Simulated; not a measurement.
# Sr4Sn8Ag8, PBE: a self-consistent calculation at fixed positions

Program: an electronic-structure code (development build), plane waves with its own PAW datasets. The cell is strained, with displaced atoms. It was generated, and needn't be a real material.

## Input

Lengths are in Å, energies in eV and positions fractional. Keys for the starting density, mixing and convergence are left out.

```yaml
crystal:
  lattice:
    - [2.346268, 7.381781, 5.969227]
    - [9.27756, -0.014869, 0.060562]
    - [2.277644, 2.276328, -5.721824]
  atoms:
    - { symbol: Sr, position: [0.027119, 0.976641, 0.967306] }
    - { symbol: Sr, position: [0.017098, 0.462931, 0.019829] }
    - { symbol: Sr, position: [0.471856, 0.249325, 0.490347] }
    - { symbol: Sr, position: [0.50038, 0.767058, 0.461213] }
    - { symbol: Sn, position: [0.188192, 0.118281, 0.446079] }
    - { symbol: Sn, position: [0.226701, 0.579682, 0.426102] }
    - { symbol: Sn, position: [0.693744, 0.383208, 0.919189] }
    - { symbol: Sn, position: [0.689317, 0.83428, 0.963722] }
    - { symbol: Sn, position: [0.283487, 0.15055, 0.100586] }
    - { symbol: Sn, position: [0.319903, 0.656037, 0.093287] }
    - { symbol: Sn, position: [0.848087, 0.390658, 0.589325] }
    - { symbol: Sn, position: [0.79273, 0.888417, 0.540326] }
    - { symbol: Ag, position: [0.401493, 0.438679, 0.834276] }
    - { symbol: Ag, position: [0.372828, 0.93864, 0.898377] }
    - { symbol: Ag, position: [0.891355, 0.190308, 0.371869] }
    - { symbol: Ag, position: [0.878322, 0.683414, 0.360692] }
    - { symbol: Ag, position: [0.122458, 0.343538, 0.611639] }
    - { symbol: Ag, position: [0.140083, 0.800884, 0.610702] }
    - { symbol: Ag, position: [0.66695, 0.076602, 0.150258] }
    - { symbol: Ag, position: [0.626297, 0.566884, 0.090585] }
kpoints:
  mp_grid: { grid: [2, 3, 3], shift: [0.5, 0.5, 0.0] }
magnetization:
  spin_polarized: false
scf:
  occupations: { method: fermi_dirac }
  lower_state_search: "off"
hamiltonian:
  pseudopotentials: { kind: paw }
  xc: pbe
basis:
  ecutwfc: 420
```

## Result

- Free energy: -123097.8035 eV per cell, -6154.8902 eV per atom (its zero depends on the PAW datasets)
- Energy extrapolated to zero smearing: -123097.6746 eV per cell
- Valence electrons: 304
- k-points at the start of the run: 9
- Spin: not polarised

Electrons near each atom are the smooth valence density's integral over a sphere (radii in Å: Sr 1.40, Sn 1.40, Ag 1.40). The spheres may overlap, only waves up to 11 Å⁻¹ are summed, and the values aren't ionic charges.

| Atom | Electrons |
|---|---|
| Sr 1 | 7.99 |
| Sr 2 | 8.05 |
| Sr 3 | 8.02 |
| Sr 4 | 8.02 |
| Sn 5 | 12.47 |
| Sn 6 | 12.54 |
| Sn 7 | 12.46 |
| Sn 8 | 12.33 |
| Sn 9 | 12.39 |
| Sn 10 | 12.45 |
| Sn 11 | 12.35 |
| Sn 12 | 12.38 |
| Ag 13 | 18.09 |
| Ag 14 | 18.10 |
| Ag 15 | 18.08 |
| Ag 16 | 18.17 |
| Ag 17 | 18.21 |
| Ag 18 | 17.98 |
| Ag 19 | 18.14 |
| Ag 20 | 18.24 |

Long-wave Fourier components of the smooth valence density, as its integral over the cell times exp(-iG·r), in electrons:

| h k l | d, Å | Re | Im |
|---|---|---|---|
| 1 0 0 | 9.062 | 2.71 | -3.52 |
| 0 1 0 | 8.229 | -8.98 | 0.37 |
| 1 1 0 | 7.444 | -0.68 | -9.35 |
| 0 1 1 | 6.105 | 3.72 | -4.80 |
| 0 0 1 | 5.897 | -4.10 | -8.41 |
| 1 0 -1 | 5.786 | -93.2 | 14.5 |
| 1 -1 0 | 5.282 | 4.15 | 10.2 |
| 1 -1 -1 | 5.210 | -5.10 | -12.2 |
| 1 1 1 | 4.928 | 12.2 | -9.16 |
| 2 1 0 | 4.679 | -11.0 | -8.62 |
| 2 0 0 | 4.531 | -39.7 | 3.15 |
| 1 0 1 | 4.385 | -32.8 | 6.70 |
| 1 1 -1 | 4.367 | 5.52 | -19.7 |
| 1 2 0 | 4.325 | -33.8 | 3.42 |

This state isn't known to be the ground state.
